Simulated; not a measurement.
# Si2Mn2, revPBE: a self-consistent calculation at fixed positions

Program: an electronic-structure code (development build), plane waves with its own PAW datasets. The cell is a crystal's, with a point defect. It was generated, and needn't be a real material.

## Input

Lengths are in Å, energies in eV and positions fractional. Keys for the starting density, mixing and convergence are left out.

```yaml
crystal:
  lattice:
    - [-0.039378, 4.032677, -0.070224]
    - [4.069897, -0.039378, 0.007166]
    - [2.005898, 2.088382, -5.206692]
  atoms:
    - { symbol: Si, position: [0.392288, 0.402409, 0.247033] }
    - { symbol: Si, position: [0.61868, 0.586128, 0.796331] }
    - { symbol: Mn, position: [0.812734, 0.265267, 0.508746] }
    - { symbol: Mn, position: [0.243909, 0.707133, 0.514977] }
kpoints:
  mp_grid: { grid: [5, 5, 4], shift: [0.0, 0.0, 0.0] }
magnetization:
  spin_polarized: false
scf:
  occupations: { method: fermi_dirac }
  lower_state_search: "off"
hamiltonian:
  pseudopotentials: { kind: paw }
  xc: revpbe
basis:
  ecutwfc: 420
```

## Result

- Free energy: -9077.3214 eV per cell, -2269.3304 eV per atom (its zero depends on the PAW datasets)
- Energy extrapolated to zero smearing: -9077.1965 eV per cell
- Valence electrons: 38
- k-points at the start of the run: 51
- Spin: not polarised

Electrons near each atom are the smooth valence density's integral over a sphere (radii in Å: Si 1.40, Mn 1.40). The spheres may overlap, only waves up to 11 Å⁻¹ are summed, and the values aren't ionic charges.

| Atom | Electrons |
|---|---|
| Si 1 | 3.59 |
| Si 2 | 3.37 |
| Mn 3 | 14.52 |
| Mn 4 | 14.51 |

Long-wave Fourier components of the smooth valence density, as its integral over the cell times exp(-iG·r), in electrons:

| h k l | d, Å | Re | Im |
|---|---|---|---|
| 0 0 1 | 5.173 | -25.2 | 1.83 |
| 1 0 1 | 3.801 | -7.12 | 1.62 |
| 0 1 0 | 3.791 | -7.24 | -0.48 |
| 0 1 1 | 3.783 | 1.60 | 0.30 |
| 1 0 0 | 3.712 | 2.47 | -0.83 |
| 1 -1 0 | 2.892 | -17.6 | 5.20 |
| 1 1 1 | 2.836 | -16.5 | 2.82 |
| 1 0 2 | 2.667 | 4.05 | -1.30 |
| 0 1 -1 | 2.635 | 4.49 | 0.70 |
| 0 1 2 | 2.627 | -1.87 | -0.06 |
| 0 0 2 | 2.586 | 17.4 | -2.46 |
| 1 0 -1 | 2.576 | -3.64 | 0.55 |
| 1 -1 1 | 2.554 | 17.8 | -6.28 |
| 1 1 2 | 2.511 | 16.6 | -4.09 |

This state isn't known to be the ground state.
